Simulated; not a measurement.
# AuGd, a composed functional: a self-consistent calculation at fixed positions

Program: an electronic-structure code (development build), plane waves with its own PAW datasets. The cell matches entry 2310076 of the Crystallography Open Database, at 1.002 times its volume per atom.

## Input

Lengths are in Å, energies in eV and positions fractional. Keys for the starting density, mixing and convergence are left out.

```yaml
crystal:
  lattice:
    - [3.60341, 0.0, 0.0]
    - [0.0, 3.60341, 0.0]
    - [0.0, 0.0, 3.60341]
  atoms:
    - { symbol: Au, position: [0.0, 0.0, 0.0] }
    - { symbol: Gd, position: [0.5, 0.5, 0.5] }
kpoints:
  mp_grid: { grid: [5, 5, 5], shift: [0.0, 0.0, 0.0] }
magnetization:
  spin_polarized: false
scf:
  occupations: { method: gaussian, width: 0.075 }
  lower_state_search: "off"
hamiltonian:
  pseudopotentials: { kind: paw }
  xc: { exchange: { rpw86: 0.44, slater: 0.56 }, correlation: pbe }
basis:
  ecutwfc: 420
```

## Result

- Free energy: -22171.3287 eV per cell, -11085.6644 eV per atom (its zero depends on the PAW datasets)
- Energy extrapolated to zero smearing: -22171.2429 eV per cell
- Valence electrons: 37
- k-points at the start of the run: 10
- Spin: not polarised

Electrons near each atom are the smooth valence density's integral over a sphere (radii in Å: Au 1.40, Gd 1.40). The spheres may overlap, only waves up to 11 Å⁻¹ are summed, and the values aren't ionic charges.

| Atom | Electrons |
|---|---|
| Au 1 | 17.84 |
| Gd 2 | 15.86 |

Long-wave Fourier components of the smooth valence density, as its integral over the cell times exp(-iG·r), in electrons:

| h k l | d, Å | Re | Im |
|---|---|---|---|
| 0 0 1 | 3.603 | 1.42 | 0.00 |
| 0 1 0 | 3.603 | 1.42 | 0.00 |
| 1 0 0 | 3.603 | 1.42 | 0.00 |
| 0 1 1 | 2.548 | 18.9 | 0.00 |
| 0 1 -1 | 2.548 | 18.9 | 0.00 |
| 1 0 1 | 2.548 | 18.9 | 0.00 |
| 1 0 -1 | 2.548 | 18.9 | 0.00 |
| 1 1 0 | 2.548 | 18.9 | 0.00 |
| 1 -1 0 | 2.548 | 18.9 | 0.00 |
| 1 1 1 | 2.080 | 0.35 | 0.00 |
| 1 1 -1 | 2.080 | 0.35 | 0.00 |
| 1 -1 1 | 2.080 | 0.35 | 0.00 |
| 1 -1 -1 | 2.080 | 0.35 | 0.00 |
| 0 0 2 | 1.802 | 11.3 | 0.00 |

This state isn't known to be the ground state.
